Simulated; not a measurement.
# O2Te4Sn4, PBE: a self-consistent calculation at fixed positions

Program: an electronic-structure code (development build), plane waves with its own PAW datasets. The cell is a known structure type with other elements put in, at an estimated volume. It was generated, and needn't be a real material.

## Input

Lengths are in Å, energies in eV and positions fractional. Keys for the starting density, mixing and convergence are left out.

```yaml
crystal:
  lattice:
    - [5.405934, 4.696463, 0.0]
    - [5.405934, -4.696463, 0.0]
    - [0.811111, 0.0, -5.845399]
  atoms:
    - { symbol: O, position: [0.392, 0.392, 0.697] }
    - { symbol: O, position: [0.608, 0.608, 0.303] }
    - { symbol: Te, position: [0.854, 0.496, 0.801] }
    - { symbol: Te, position: [0.504, 0.146, 0.199] }
    - { symbol: Te, position: [0.146, 0.504, 0.199] }
    - { symbol: Te, position: [0.496, 0.854, 0.801] }
    - { symbol: Sn, position: [0.2964, 0.7036, 0.5] }
    - { symbol: Sn, position: [0.7036, 0.2964, 0.5] }
    - { symbol: Sn, position: [0.2167, 0.2167, 0.9857] }
    - { symbol: Sn, position: [0.7833, 0.7833, 0.0143] }
kpoints:
  mp_grid: { grid: [3, 3, 3], shift: [0.0, 0.0, 0.0] }
magnetization:
  spin_polarized: false
scf:
  occupations: { method: cold, width: 0.1208 }
  lower_state_search: "off"
hamiltonian:
  pseudopotentials: { kind: paw }
  xc: pbe
basis:
  ecutwfc: 420
```

## Result

- Free energy: -53144.1302 eV per cell, -5314.4130 eV per atom (its zero depends on the PAW datasets)
- Energy extrapolated to zero smearing: -53144.1288 eV per cell
- Valence electrons: 132
- k-points at the start of the run: 10
- Spin: not polarised

Electrons near each atom are the smooth valence density's integral over a sphere (radii in Å: O 0.95, Te 1.40, Sn 1.40). The spheres may overlap, only waves up to 11 Å⁻¹ are summed, and the values aren't ionic charges.

| Atom | Electrons |
|---|---|
| O 1 | 5.47 |
| O 2 | 5.47 |
| Te 3 | 14.21 |
| Te 4 | 14.21 |
| Te 5 | 14.21 |
| Te 6 | 14.21 |
| Sn 7 | 12.07 |
| Sn 8 | 12.07 |
| Sn 9 | 12.41 |
| Sn 10 | 12.41 |

Long-wave Fourier components of the smooth valence density, as its integral over the cell times exp(-iG·r), in electrons:

| h k l | d, Å | Re | Im |
|---|---|---|---|
| 0 1 0 | 7.062 | -22.2 | 0.00 |
| 1 0 0 | 7.062 | -22.2 | 0.00 |
| 0 0 1 | 5.845 | 13.4 | 0.00 |
| 1 1 0 | 5.355 | -26.8 | 0.00 |
| 0 1 1 | 4.718 | 0.37 | 0.00 |
| 1 0 1 | 4.718 | 0.37 | 0.00 |
| 1 -1 0 | 4.697 | -17.0 | 0.00 |
| 0 1 -1 | 4.315 | 19.3 | 0.00 |
| 1 0 -1 | 4.315 | 19.3 | 0.00 |
| 1 1 1 | 4.250 | -20.9 | 0.00 |
| 1 1 -1 | 3.703 | -69.9 | 0.00 |
| 1 -1 1 | 3.661 | 22.6 | 0.00 |
| 1 -1 -1 | 3.661 | 22.6 | 0.00 |
| 0 2 0 | 3.531 | -14.2 | 0.00 |

This state isn't known to be the ground state.
